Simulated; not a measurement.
# PSc, a composed functional: a self-consistent calculation at fixed positions

Program: an electronic-structure code (development build), plane waves with its own PAW datasets. The cell matches entry 2310238 of the Crystallography Open Database, at 0.978 times its volume per atom.

## Input

Lengths are in Å, energies in eV and positions fractional. Keys for the starting density, mixing and convergence are left out.

```yaml
crystal:
  lattice:
    - [0.0, 2.636598, 2.636598]
    - [2.636598, 0.0, 2.636598]
    - [2.636598, 2.636598, 0.0]
  atoms:
    - { symbol: P, position: [0.5, 0.5, 0.5] }
    - { symbol: Sc, position: [0.0, 0.0, 0.0] }
kpoints:
  mp_grid: { grid: [6, 6, 6], shift: [0.0, 0.0, 0.0] }
magnetization:
  spin_polarized: false
scf:
  occupations: { method: cold, width: 0.016 }
  lower_state_search: "off"
hamiltonian:
  pseudopotentials: { kind: paw }
  xc: { exchange: r2scan, correlation: pbe }
basis:
  ecutwfc: 500
```

## Result

- Free energy: -2903.3388 eV per cell, -1451.6694 eV per atom (its zero depends on the PAW datasets)
- Energy extrapolated to zero smearing: -2903.3388 eV per cell
- Valence electrons: 16
- k-points at the start of the run: 16
- Spin: not polarised

Electrons near each atom are the smooth valence density's integral over a sphere (radii in Å: P 1.39, Sc 1.40). The spheres may overlap, only waves up to 11 Å⁻¹ are summed, and the values aren't ionic charges.

| Atom | Electrons |
|---|---|
| P 1 | 4.79 |
| Sc 2 | 9.57 |

Long-wave Fourier components of the smooth valence density, as its integral over the cell times exp(-iG·r), in electrons:

| h k l | d, Å | Re | Im |
|---|---|---|---|
| 0 0 1 | 3.045 | 4.42 | 0.00 |
| 0 1 0 | 3.045 | 4.42 | 0.00 |
| 1 0 0 | 3.045 | 4.42 | 0.00 |
| 1 1 1 | 3.045 | 4.42 | 0.00 |
| 0 1 1 | 2.637 | 6.89 | 0.00 |
| 1 0 1 | 2.637 | 6.89 | 0.00 |
| 1 1 0 | 2.637 | 6.89 | 0.00 |
| 0 1 -1 | 1.864 | 3.74 | 0.00 |
| 1 0 -1 | 1.864 | 3.74 | 0.00 |
| 1 1 2 | 1.864 | 3.74 | 0.00 |
| 1 2 1 | 1.864 | 3.74 | 0.00 |
| 1 -1 0 | 1.864 | 3.74 | 0.00 |
| 2 1 1 | 1.864 | 3.74 | 0.00 |
| 1 1 -1 | 1.590 | 2.95 | 0.00 |

This state isn't known to be the ground state.
